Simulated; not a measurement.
# Bi2O6Al2, a composed functional: a self-consistent calculation at fixed positions

Program: an electronic-structure code (development build), plane waves with its own PAW datasets. The cell is a slab in vacuum. It was generated, and needn't be a real material.

## Input

Lengths are in Å, energies in eV and positions fractional. Keys for the starting density, mixing and convergence are left out.

```yaml
crystal:
  lattice:
    - [5.300402, 0.0, 0.0]
    - [2.660892, 4.569499, 0.0]
    - [0.0, 0.0, 11.919846]
  atoms:
    - { symbol: Bi, position: [0.910088, 0.945328, 0.084582] }
    - { symbol: Bi, position: [0.262807, 0.267118, 0.257605] }
    - { symbol: O, position: [0.419565, 0.424533, 0.019826] }
    - { symbol: O, position: [0.920051, 0.465098, 0.036512] }
    - { symbol: O, position: [0.412257, 0.901047, 0.054] }
    - { symbol: O, position: [0.225188, 0.802687, 0.228728] }
    - { symbol: O, position: [0.73087, 0.814488, 0.240872] }
    - { symbol: O, position: [0.789887, 0.232455, 0.222566] }
    - { symbol: Al, position: [0.905184, 0.913259, 0.343263] }
    - { symbol: Al, position: [0.567454, 0.596194, 0.14011] }
kpoints:
  mp_grid: { grid: [4, 4, 1], shift: [0.0, 0.0, 0.0] }
magnetization:
  spin_polarized: false
scf:
  occupations: { method: fermi_dirac }
  lower_state_search: "off"
hamiltonian:
  pseudopotentials: { kind: paw }
  xc: { exchange: r2scan, correlation: pbesol }
basis:
  ecutwfc: 500
```

## Result

- Free energy: -29348.7731 eV per cell, -2934.8773 eV per atom (its zero depends on the PAW datasets)
- Energy extrapolated to zero smearing: -29348.6670 eV per cell
- Valence electrons: 72
- k-points at the start of the run: 10
- Spin: not polarised

Electrons near each atom are the smooth valence density's integral over a sphere (radii in Å: Bi 1.40, O 0.95, Al 1.40). The spheres may overlap, only waves up to 11 Å⁻¹ are summed, and the values aren't ionic charges.

| Atom | Electrons |
|---|---|
| Bi 1 | 12.63 |
| Bi 2 | 12.44 |
| O 3 | 5.40 |
| O 4 | 5.43 |
| O 5 | 5.60 |
| O 6 | 5.80 |
| O 7 | 5.82 |
| O 8 | 5.82 |
| Al 9 | 2.69 |
| Al 10 | 3.63 |

Long-wave Fourier components of the smooth valence density, as its integral over the cell times exp(-iG·r), in electrons:

| h k l | d, Å | Re | Im |
|---|---|---|---|
| 0 0 1 | 11.920 | 31.3 | -47.1 |
| 0 0 2 | 5.960 | -8.63 | -21.0 |
| 1 1 0 | 4.590 | -0.43 | 6.35 |
| 1 0 0 | 4.580 | 5.02 | -1.29 |
| 0 1 0 | 4.569 | 7.84 | -1.37 |
| 1 1 1 | 4.283 | 8.61 | 3.78 |
| 1 1 -1 | 4.283 | 0.23 | -0.16 |
| 1 0 1 | 4.276 | 0.21 | -1.12 |
| 1 0 -1 | 4.276 | 4.33 | 6.98 |
| 0 1 1 | 4.267 | -0.16 | -5.01 |
| 0 1 -1 | 4.267 | 4.42 | 11.0 |
| 0 0 3 | 3.973 | 7.26 | 4.16 |
| 1 1 2 | 3.636 | 5.95 | -6.97 |
| 1 1 -2 | 3.636 | 3.56 | 5.51 |

This state isn't known to be the ground state.
